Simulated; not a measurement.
# Te4In4Br4, PBE: a self-consistent calculation at fixed positions

Program: an electronic-structure code (development build), plane waves with its own PAW datasets. The cell is strained, with displaced atoms. It was generated, and needn't be a real material.

## Input

Lengths are in Å, energies in eV and positions fractional. Keys for the starting density, mixing and convergence are left out.

```yaml
crystal:
  lattice:
    - [7.230209, -0.140058, 0.068245]
    - [-0.144383, 7.489753, 0.050683]
    - [3.495301, -0.016927, 7.107415]
  atoms:
    - { symbol: Te, position: [0.775449, 0.129077, 0.441774] }
    - { symbol: Te, position: [0.729461, 0.631701, 0.059159] }
    - { symbol: Te, position: [0.229799, 0.871579, 0.551759] }
    - { symbol: Te, position: [0.277061, 0.360739, 0.936312] }
    - { symbol: In, position: [0.855904, 0.304699, 0.11651] }
    - { symbol: In, position: [0.633918, 0.807394, 0.389455] }
    - { symbol: In, position: [0.140327, 0.697379, 0.884426] }
    - { symbol: In, position: [0.357681, 0.20626, 0.615837] }
    - { symbol: Br, position: [0.762694, 0.108902, 0.913233] }
    - { symbol: Br, position: [0.728186, 0.606753, 0.588693] }
    - { symbol: Br, position: [0.234146, 0.894163, 0.083074] }
    - { symbol: Br, position: [0.266749, 0.399277, 0.417919] }
kpoints:
  mp_grid: { grid: [3, 3, 3], shift: [0.0, 0.0, 0.0] }
magnetization:
  spin_polarized: false
scf:
  occupations: { method: fermi_dirac }
  lower_state_search: "off"
hamiltonian:
  pseudopotentials: { kind: paw }
  xc: pbe
basis:
  ecutwfc: 420
```

## Result

- Free energy: -61449.4681 eV per cell, -5120.7890 eV per atom (its zero depends on the PAW datasets)
- Energy extrapolated to zero smearing: -61449.4681 eV per cell
- Valence electrons: 144
- k-points at the start of the run: 14
- Spin: not polarised

Electrons near each atom are the smooth valence density's integral over a sphere (radii in Å: Te 1.40, In 1.40, Br 1.40). The spheres may overlap, only waves up to 11 Å⁻¹ are summed, and the values aren't ionic charges.

| Atom | Electrons |
|---|---|
| Te 1 | 14.20 |
| Te 2 | 14.19 |
| Te 3 | 14.20 |
| Te 4 | 14.20 |
| In 5 | 11.58 |
| In 6 | 11.60 |
| In 7 | 11.57 |
| In 8 | 11.61 |
| Br 9 | 6.11 |
| Br 10 | 6.10 |
| Br 11 | 6.12 |
| Br 12 | 6.12 |

Long-wave Fourier components of the smooth valence density, as its integral over the cell times exp(-iG·r), in electrons:

| h k l | d, Å | Re | Im |
|---|---|---|---|
| 0 1 0 | 7.485 | 0.30 | -0.66 |
| 0 0 1 | 7.074 | -0.66 | 0.41 |
| 1 0 0 | 6.454 | -0.97 | -0.20 |
| 1 0 1 | 6.417 | 46.6 | 0.29 |
| 0 1 1 | 5.178 | -27.8 | -1.20 |
| 0 1 -1 | 5.105 | -29.5 | 0.39 |
| 1 -1 0 | 4.990 | -1.41 | -0.21 |
| 1 -1 1 | 4.940 | 18.3 | -0.60 |
| 1 1 1 | 4.806 | -20.0 | -0.91 |
| 1 1 0 | 4.792 | -1.93 | -0.06 |
| 1 0 -1 | 3.962 | -13.5 | 0.97 |
| 1 0 2 | 3.937 | 1.18 | -0.40 |
| 0 2 0 | 3.743 | -28.2 | 1.14 |
| 2 0 1 | 3.613 | -0.28 | 0.00 |

This state isn't known to be the ground state.
